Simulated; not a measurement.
# Pd2SiGaLu, PBE: a self-consistent calculation at fixed positions

Program: an electronic-structure code (development build), plane waves with its own PAW datasets. The cell is a crystal's, with a point defect. It was generated, and needn't be a real material.

## Input

Lengths are in Å, energies in eV and positions fractional. Keys for the starting density, mixing and convergence are left out.

```yaml
crystal:
  lattice:
    - [0.031856, 4.071609, 0.032689]
    - [4.072677, 0.031856, 0.024113]
    - [2.023223, 2.012361, -4.901553]
  atoms:
    - { symbol: Pd, position: [0.742274, 0.25505, 0.511164] }
    - { symbol: Pd, position: [0.213063, 0.733825, 0.533005] }
    - { symbol: Si, position: [0.373836, 0.403482, 0.222447] }
    - { symbol: Ga, position: [0.636359, 0.626569, 0.755584] }
    - { symbol: Lu, position: [0.025924, 0.02338, 0.9945] }
kpoints:
  mp_grid: { grid: [5, 5, 4], shift: [0.5, 0.5, 0.5] }
magnetization:
  spin_polarized: false
scf:
  occupations: { method: fermi_dirac }
  lower_state_search: "off"
hamiltonian:
  pseudopotentials: { kind: paw }
  xc: pbe
basis:
  ecutwfc: 420
```

## Result

- Free energy: -33100.0054 eV per cell, -6620.0011 eV per atom (its zero depends on the PAW datasets)
- Energy extrapolated to zero smearing: -33099.9663 eV per cell
- Valence electrons: 78
- k-points at the start of the run: 50
- Spin: not polarised

Electrons near each atom are the smooth valence density's integral over a sphere (radii in Å: Pd 1.40, Si 1.40, Ga 1.40, Lu 1.40). The spheres may overlap, only waves up to 11 Å⁻¹ are summed, and the values aren't ionic charges.

| Atom | Electrons |
|---|---|
| Pd 1 | 17.62 |
| Pd 2 | 17.67 |
| Si 3 | 3.64 |
| Ga 4 | 12.97 |
| Lu 5 | 22.84 |

Long-wave Fourier components of the smooth valence density, as its integral over the cell times exp(-iG·r), in electrons:

| h k l | d, Å | Re | Im |
|---|---|---|---|
| 0 0 1 | 4.929 | -7.91 | 13.6 |
| 1 0 0 | 3.784 | 13.6 | 3.60 |
| 0 1 0 | 3.779 | 8.61 | 3.34 |
| 0 1 1 | 3.748 | 10.3 | -7.73 |
| 1 0 1 | 3.742 | 9.03 | -7.82 |
| 1 1 1 | 2.901 | 3.42 | -6.45 |
| 1 -1 0 | 2.857 | 4.10 | -3.00 |
| 1 0 -1 | 2.577 | 18.5 | 1.16 |
| 0 1 -1 | 2.572 | 23.9 | 3.12 |
| 0 1 2 | 2.543 | 22.4 | -7.32 |
| 1 0 2 | 2.537 | 19.5 | -7.36 |
| 1 1 0 | 2.522 | 33.3 | -8.86 |
| 1 1 2 | 2.479 | 35.4 | 1.94 |
| 1 -1 -1 | 2.475 | 33.6 | -3.67 |

This state isn't known to be the ground state.
